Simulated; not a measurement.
# Ti2O4, PBE: a self-consistent calculation at fixed positions

Program: an electronic-structure code (development build), plane waves with its own PAW datasets. The cell is strained, with displaced atoms. It was generated, and needn't be a real material.

## Input

Lengths are in Å, energies in eV and positions fractional. Keys for the starting density, mixing and convergence are left out.

```yaml
crystal:
  lattice:
    - [-1.90784319, 1.9158336, 4.72286658]
    - [1.80886034, -1.77596844, 4.62793014]
    - [1.9754589, 1.84358415, -4.66727349]
  atoms:
    - { symbol: Ti, position: [0.97634138, 0.98722968, 0.96841512] }
    - { symbol: Ti, position: [0.75925798, 0.25235534, 0.50628799] }
    - { symbol: O, position: [0.14851649, 0.17616947, 0.98327167] }
    - { symbol: O, position: [0.94780039, 0.45057998, 0.52807734] }
    - { symbol: O, position: [0.56974996, 0.06684172, 0.50460146] }
    - { symbol: O, position: [0.81533598, 0.79055774, 0.97028459] }
kpoints:
  mp_grid: { grid: [5, 5, 7], shift: [0.5, 0.5, 0.5] }
magnetization:
  spin_polarized: false
scf:
  occupations: { method: fermi_dirac }
  lower_state_search: "off"
hamiltonian:
  pseudopotentials: { kind: paw }
  xc: pbe
basis:
  ecutwfc: 420
```

## Result

- Free energy: -7272.4361 eV per cell, -1212.0727 eV per atom (its zero depends on the PAW datasets)
- Energy extrapolated to zero smearing: -7272.4361 eV per cell
- Valence electrons: 48
- k-points at the start of the run: 88
- Spin: not polarised

Electrons near each atom are the smooth valence density's integral over a sphere (radii in Å: Ti 1.40, O 0.95). The spheres may overlap, only waves up to 11 Å⁻¹ are summed, and the values aren't ionic charges.

| Atom | Electrons |
|---|---|
| Ti 1 | 13.66 |
| Ti 2 | 12.93 |
| O 3 | 5.98 |
| O 4 | 5.92 |
| O 5 | 5.90 |
| O 6 | 5.94 |

Long-wave Fourier components of the smooth valence density, as its integral over the cell times exp(-iG·r), in electrons:

| h k l | d, Å | Re | Im |
|---|---|---|---|
| 1 1 -1 | 4.673 | 0.91 | 0.05 |
| 1 0 -1 | 3.533 | 13.4 | -12.9 |
| 1 0 0 | 3.522 | 13.5 | 13.5 |
| 0 1 0 | 3.479 | 11.0 | -10.4 |
| 0 1 -1 | 3.449 | 11.3 | 11.0 |
| 0 0 1 | 2.715 | -0.14 | 3.72 |
| 1 -1 0 | 2.618 | -0.10 | 0.82 |
| 2 1 -1 | 2.434 | -1.77 | 0.92 |
| 2 1 -2 | 2.431 | -1.10 | -1.85 |
| 1 2 -1 | 2.379 | -1.46 | -1.79 |
| 1 2 -2 | 2.363 | -1.85 | 0.62 |
| 1 1 0 | 2.354 | 1.44 | 0.47 |
| 1 1 -2 | 2.341 | 2.67 | -1.07 |
| 2 2 -2 | 2.337 | 8.81 | -0.31 |

This state isn't known to be the ground state.
